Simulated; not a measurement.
# Ag2Se2K2, a composed functional: a self-consistent calculation at fixed positions

Program: an electronic-structure code (development build), plane waves with its own PAW datasets. The cell matches entry 1509424 of the Crystallography Open Database, at 1.046 times its volume per atom.

## Input

Lengths are in Å, energies in eV and positions fractional. Keys for the starting density, mixing and convergence are left out.

```yaml
crystal:
  lattice:
    - [4.588497, 0.0, 0.0]
    - [0.0, 4.588497, 0.0]
    - [0.0, 0.0, 7.705021]
  atoms:
    - { symbol: Ag, position: [0.0, 0.0, 0.0] }
    - { symbol: Ag, position: [0.5, 0.5, 0.0] }
    - { symbol: Se, position: [0.0, 0.5, 0.2158] }
    - { symbol: Se, position: [0.5, 0.0, 0.7842] }
    - { symbol: K, position: [0.0, 0.5, 0.6579] }
    - { symbol: K, position: [0.5, 0.0, 0.3421] }
kpoints:
  mp_grid: { grid: [4, 4, 3], shift: [0.0, 0.0, 0.5] }
magnetization:
  spin_polarized: false
scf:
  occupations: { method: fermi_dirac }
  lower_state_search: "off"
hamiltonian:
  pseudopotentials: { kind: paw }
  xc: { exchange: r2scan, correlation: pbe }
basis:
  ecutwfc: 500
```

## Result

- Free energy: -29252.4497 eV per cell, -4875.4083 eV per atom (its zero depends on the PAW datasets)
- Energy extrapolated to zero smearing: -29252.4496 eV per cell
- Valence electrons: 88
- k-points at the start of the run: 12
- Spin: not polarised

Electrons near each atom are the smooth valence density's integral over a sphere (radii in Å: Ag 1.40, Se 1.40, K 1.40). The spheres may overlap, only waves up to 11 Å⁻¹ are summed, and the values aren't ionic charges.

| Atom | Electrons |
|---|---|
| Ag 1 | 17.94 |
| Ag 2 | 17.94 |
| Se 3 | 15.03 |
| Se 4 | 15.03 |
| K 5 | 7.83 |
| K 6 | 7.83 |

Long-wave Fourier components of the smooth valence density, as the integral over the cell of the density times exp(-iG·r), in electrons:

| h k l | d, Å | Re | Im |
|---|---|---|---|
| 0 0 1 | 7.705 | 33.2 | 0.00 |
| 0 1 1 | 3.942 | 0.00 | 14.6 |
| 0 1 -1 | 3.942 | 0.00 | -14.6 |
| 1 0 1 | 3.942 | 0.00 | -14.6 |
| 1 0 -1 | 3.942 | 0.00 | 14.6 |
| 0 0 2 | 3.853 | 1.36 | 0.00 |
| 1 1 0 | 3.245 | -7.04 | 0.00 |
| 1 -1 0 | 3.245 | -7.04 | 0.00 |
| 1 1 1 | 2.990 | 26.3 | 0.00 |
| 1 1 -1 | 2.990 | 26.3 | 0.00 |
| 1 -1 1 | 2.990 | 26.3 | 0.00 |
| 1 -1 -1 | 2.990 | 26.3 | 0.00 |
| 0 1 2 | 2.950 | 0.00 | 18.0 |
| 0 1 -2 | 2.950 | 0.00 | -18.0 |

This state isn't known to be the ground state.
